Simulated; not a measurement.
# In4S4, PBEsol: a self-consistent calculation at fixed positions

Program: an electronic-structure code (development build), plane waves with its own PAW datasets. The cell is a slab in vacuum. It was generated, and needn't be a real material.

## Input

Lengths are in Å, energies in eV and positions fractional. Keys for the starting density, mixing and convergence are left out.

```yaml
crystal:
  lattice:
    - [3.748699, 0.0, 0.0]
    - [-0.338281, -10.790525, 0.0]
    - [0.0, 0.0, 20.23182449]
  atoms:
    - { symbol: In, position: [0.9495, 0.117706, 0.4615104] }
    - { symbol: In, position: [0.546693, 0.606175, 0.53385291] }
    - { symbol: In, position: [0.022495, 0.870703, 0.44137256] }
    - { symbol: In, position: [0.476399, 0.356799, 0.55862744] }
    - { symbol: S, position: [0.001624, 0.346465, 0.45194643] }
    - { symbol: S, position: [0.510526, 0.840453, 0.5418607] }
    - { symbol: S, position: [0.998356, 0.639325, 0.44346594] }
    - { symbol: S, position: [0.506964, 0.123935, 0.5460687] }
kpoints:
  mp_grid: { grid: [5, 2, 1], shift: [0.5, 0.0, 0.0] }
magnetization:
  spin_polarized: false
scf:
  occupations: { method: fermi_dirac }
hamiltonian:
  pseudopotentials: { kind: paw }
  xc: pbesol
basis:
  ecutwfc: 420
efield:
  axis: 3
  dipole_correction: true
```

## Result

- Free energy: -25641.7109 eV per cell, -3205.2139 eV per atom (its zero depends on the PAW datasets)
- Energy extrapolated to zero smearing: -25641.6892 eV per cell
- Valence electrons: 76
- k-points at the start of the run: 6
- Spin: not polarised

Electrons near each atom are the smooth valence density's integral over a sphere (radii in Å: In 1.40, S 1.32). The spheres may overlap, only waves up to 11 Å⁻¹ are summed, and the values aren't ionic charges.

| Atom | Electrons |
|---|---|
| In 1 | 11.55 |
| In 2 | 11.44 |
| In 3 | 11.42 |
| In 4 | 11.38 |
| S 5 | 5.17 |
| S 6 | 5.17 |
| S 7 | 5.24 |
| S 8 | 5.29 |

Long-wave Fourier components of the smooth valence density, as its integral over the cell times exp(-iG·r), in electrons:

| h k l | d, Å | Re | Im |
|---|---|---|---|
| 0 0 1 | 20.232 | -71.4 | -0.96 |
| 0 1 0 | 10.790 | 0.45 | -0.87 |
| 0 0 2 | 10.116 | 58.5 | 1.61 |
| 0 1 1 | 9.521 | 2.54 | -4.74 |
| 0 1 -1 | 9.521 | -3.43 | 6.35 |
| 0 1 2 | 7.380 | -4.60 | 9.64 |
| 0 1 -2 | 7.380 | 5.45 | -10.9 |
| 0 0 3 | 6.744 | -40.5 | -1.76 |
| 0 1 3 | 5.719 | 5.17 | -13.2 |
| 0 1 -3 | 5.719 | -5.87 | 13.9 |
| 0 2 0 | 5.395 | -3.80 | -0.48 |
| 0 2 1 | 5.213 | 3.13 | 1.11 |
| 0 2 -1 | 5.213 | 3.83 | 1.26 |
| 0 0 4 | 5.058 | 21.2 | 1.39 |

This state isn't known to be the ground state.
